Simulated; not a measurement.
# Cr2O2Br2, PBE: a self-consistent calculation at fixed positions

Program: an electronic-structure code (development build), plane waves with its own PAW datasets. The cell is strained, with displaced atoms. It was generated, and needn't be a real material.

## Input

Lengths are in Å, energies in eV and positions fractional. Keys for the starting density, mixing and convergence are left out.

```yaml
crystal:
  lattice:
    - [3.737384, -0.060563, 0.017486]
    - [-0.05067, 3.213103, -0.033698]
    - [0.037841, -0.087163, 8.443263]
  atoms:
    - { symbol: Cr, position: [0.232429, 0.234962, 0.105718], spin: 3.0 }
    - { symbol: Cr, position: [0.746973, 0.738523, 0.895973], spin: 3.0 }
    - { symbol: O, position: [0.241861, 0.76601, 0.967237] }
    - { symbol: O, position: [0.744549, 0.250352, 0.045748] }
    - { symbol: Br, position: [0.257444, 0.761736, 0.312552] }
    - { symbol: Br, position: [0.742149, 0.246592, 0.683414] }
kpoints:
  mp_grid: { grid: [5, 6, 2], shift: [0.5, 0.0, 0.0] }
magnetization:
  spin_polarized: true
scf:
  occupations: { method: fermi_dirac, width: 0.0892 }
hamiltonian:
  pseudopotentials: { kind: paw }
  xc: pbe
basis:
  ecutwfc: 420
```

## Result

- Free energy: -13459.6520 eV per cell, -2243.2753 eV per atom (its zero depends on the PAW datasets)
- Energy extrapolated to zero smearing: -13459.6500 eV per cell
- Valence electrons: 54
- k-points at the start of the run: 32
- Spin: collinear
- Total spin moment of the cell: about 6.0 μB

Electrons near each atom are the smooth valence density's integral over a sphere (radii in Å: Cr 1.40, O 0.95, Br 1.40). The spheres may overlap, only waves up to 11 Å⁻¹ are summed, and the values aren't ionic charges. The spin moments are the program's own, from other spheres that don't overlap.

| Atom | Electrons | Spin moment, μB |
|---|---|---|
| Cr 1 | 14.20 | 2.27 |
| Cr 2 | 13.89 | 2.38 |
| O 3 | 5.79 | 0.02 |
| O 4 | 5.77 | 0.01 |
| Br 5 | 6.24 | 0.01 |
| Br 6 | 6.20 | 0.01 |

Long-wave Fourier components of the smooth valence density, as its integral over the cell times exp(-iG·r), in electrons:

| h k l | d, Å | Re | Im |
|---|---|---|---|
| 0 0 1 | 8.442 | 27.0 | -0.64 |
| 0 0 2 | 4.221 | 8.39 | -0.97 |
| 1 0 0 | 3.736 | 0.68 | 0.06 |
| 1 0 1 | 3.427 | -15.5 | -0.77 |
| 1 0 -1 | 3.405 | 17.2 | 0.65 |
| 0 1 0 | 3.211 | 0.99 | -0.01 |
| 0 1 -1 | 3.022 | 8.72 | 1.21 |
| 0 1 1 | 2.981 | -7.76 | -0.80 |
| 0 0 3 | 2.814 | 3.90 | -0.48 |
| 1 0 2 | 2.810 | -9.24 | -0.98 |
| 1 0 -2 | 2.785 | 10.1 | 0.89 |
| 0 1 -2 | 2.582 | 23.2 | 1.51 |
| 0 1 2 | 2.531 | -22.2 | -0.70 |
| 1 -1 0 | 2.474 | 4.89 | -1.16 |

This state isn't known to be the ground state.
